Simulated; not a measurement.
# OsHg2Cl6, a composed functional: a self-consistent calculation at fixed positions

Program: an electronic-structure code (development build), plane waves with its own PAW datasets. The cell is a known structure type with other elements put in, then strained and with its atoms displaced. It was generated, and needn't be a real material.

## Input

Lengths are in Å, energies in eV and positions fractional. Keys for the starting density, mixing and convergence are left out.

```yaml
crystal:
  lattice:
    - [-0.107604, 4.713279, 5.000098]
    - [4.644801, -0.112574, 5.005068]
    - [4.519438, 4.592886, 0.012789]
  atoms:
    - { symbol: Os, position: [0.004503, 0.997792, 0.991506] }
    - { symbol: Hg, position: [0.24191, 0.248064, 0.255359] }
    - { symbol: Hg, position: [0.75601, 0.735369, 0.765266] }
    - { symbol: Cl, position: [0.763959, 0.225219, 0.245349] }
    - { symbol: Cl, position: [0.240879, 0.760893, 0.237299] }
    - { symbol: Cl, position: [0.238867, 0.763468, 0.753076] }
    - { symbol: Cl, position: [0.77702, 0.220793, 0.763062] }
    - { symbol: Cl, position: [0.218737, 0.227651, 0.757407] }
    - { symbol: Cl, position: [0.760334, 0.767855, 0.228304] }
kpoints:
  mp_grid: { grid: [3, 3, 4], shift: [0.0, 0.5, 0.0] }
magnetization:
  spin_polarized: false
scf:
  occupations: { method: fermi_dirac }
  lower_state_search: "off"
hamiltonian:
  pseudopotentials: { kind: paw }
  xc: { exchange: slater, correlation: lda }
total_charge: -1
basis:
  ecutwfc: 420
```

## Result

- Free energy: -44423.9863 eV per cell, -4935.9985 eV per atom (its zero depends on the PAW datasets)
- Energy extrapolated to zero smearing: -44423.8866 eV per cell
- Valence electrons: 99
- k-points at the start of the run: 19
- Spin: not polarised

Electrons near each atom are the smooth valence density's integral over a sphere (radii in Å: Os 1.40, Hg 1.40, Cl 1.28). The spheres may overlap, only waves up to 11 Å⁻¹ are summed, and the values aren't ionic charges.

| Atom | Electrons |
|---|---|
| Os 1 | 15.53 |
| Hg 2 | 18.45 |
| Hg 3 | 18.45 |
| Cl 4 | 6.30 |
| Cl 5 | 6.27 |
| Cl 6 | 6.33 |
| Cl 7 | 6.37 |
| Cl 8 | 6.30 |
| Cl 9 | 6.21 |

Long-wave Fourier components of the smooth valence density, as its integral over the cell times exp(-iG·r), in electrons:

| h k l | d, Å | Re | Im |
|---|---|---|---|
| 0 1 0 | 5.610 | 16.2 | 0.31 |
| 1 0 0 | 5.602 | 18.5 | -0.33 |
| 1 1 1 | 5.424 | 15.3 | 0.78 |
| 0 0 1 | 5.405 | 16.4 | 0.62 |
| 1 1 0 | 4.996 | -9.31 | -2.67 |
| 1 0 1 | 4.705 | -9.45 | 3.90 |
| 0 1 1 | 4.632 | -9.68 | 2.01 |
| 2 1 1 | 3.428 | 30.1 | -0.72 |
| 0 1 -1 | 3.422 | 29.6 | 2.80 |
| 1 2 1 | 3.403 | 29.9 | 0.64 |
| 1 0 -1 | 3.390 | 29.4 | 0.62 |
| 1 -1 0 | 3.386 | 29.6 | -0.01 |
| 1 1 2 | 3.221 | 28.2 | 0.04 |
| 1 2 0 | 2.991 | 9.36 | -0.04 |

This state isn't known to be the ground state.
